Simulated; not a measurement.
# Pt2Ca, r2SCAN: a self-consistent calculation at fixed positions

Program: an electronic-structure code (development build), plane waves with its own PAW datasets. The cell is a known structure type with other elements put in, at an estimated volume. It was generated, and needn't be a real material.

## Input

Lengths are in Å, energies in eV and positions fractional. Keys for the starting density, mixing and convergence are left out.

```yaml
crystal:
  lattice:
    - [0.0, 4.15549, 0.0]
    - [4.15549, 0.0, 0.0]
    - [2.077745, 2.077745, -4.837884]
  atoms:
    - { symbol: Pt, position: [0.75, 0.25, 0.5] }
    - { symbol: Pt, position: [0.25, 0.75, 0.5] }
    - { symbol: Ca, position: [0.0, 0.0, 0.0] }
kpoints:
  mp_grid: { grid: [5, 5, 4], shift: [0.5, 0.5, 0.5] }
magnetization:
  spin_polarized: false
scf:
  occupations: { method: gaussian, width: 0.022 }
  lower_state_search: "off"
hamiltonian:
  pseudopotentials: { kind: paw }
  xc: r2scan
basis:
  ecutwfc: 500
```

## Result

- Free energy: -26896.0264 eV per cell, -8965.3421 eV per atom (its zero depends on the PAW datasets)
- Energy extrapolated to zero smearing: -26896.0260 eV per cell
- Valence electrons: 46
- k-points at the start of the run: 30
- Spin: not polarised

Electrons near each atom are the smooth valence density's integral over a sphere (radii in Å: Pt 1.40, Ca 1.40). The spheres may overlap, only waves up to 11 Å⁻¹ are summed, and the values aren't ionic charges.

| Atom | Electrons |
|---|---|
| Pt 1 | 16.76 |
| Pt 2 | 16.76 |
| Ca 3 | 8.33 |

Long-wave Fourier components of the smooth valence density, as its integral over the cell times exp(-iG·r), in electrons:

| h k l | d, Å | Re | Im |
|---|---|---|---|
| 0 0 1 | 4.838 | -22.0 | 0.00 |
| 0 1 0 | 3.818 | 6.61 | 0.00 |
| 0 1 1 | 3.818 | 6.61 | 0.00 |
| 1 0 0 | 3.818 | 6.61 | 0.00 |
| 1 0 1 | 3.818 | 6.61 | 0.00 |
| 1 1 1 | 2.938 | -15.8 | 0.00 |
| 1 -1 0 | 2.938 | -15.8 | 0.00 |
| 0 1 2 | 2.548 | 4.77 | 0.00 |
| 0 1 -1 | 2.548 | 4.77 | 0.00 |
| 1 0 2 | 2.548 | 4.77 | 0.00 |
| 1 0 -1 | 2.548 | 4.77 | 0.00 |
| 1 1 0 | 2.511 | 22.7 | 0.00 |
| 1 1 2 | 2.511 | 22.7 | 0.00 |
| 1 -1 1 | 2.511 | 22.7 | 0.00 |

This state isn't known to be the ground state.
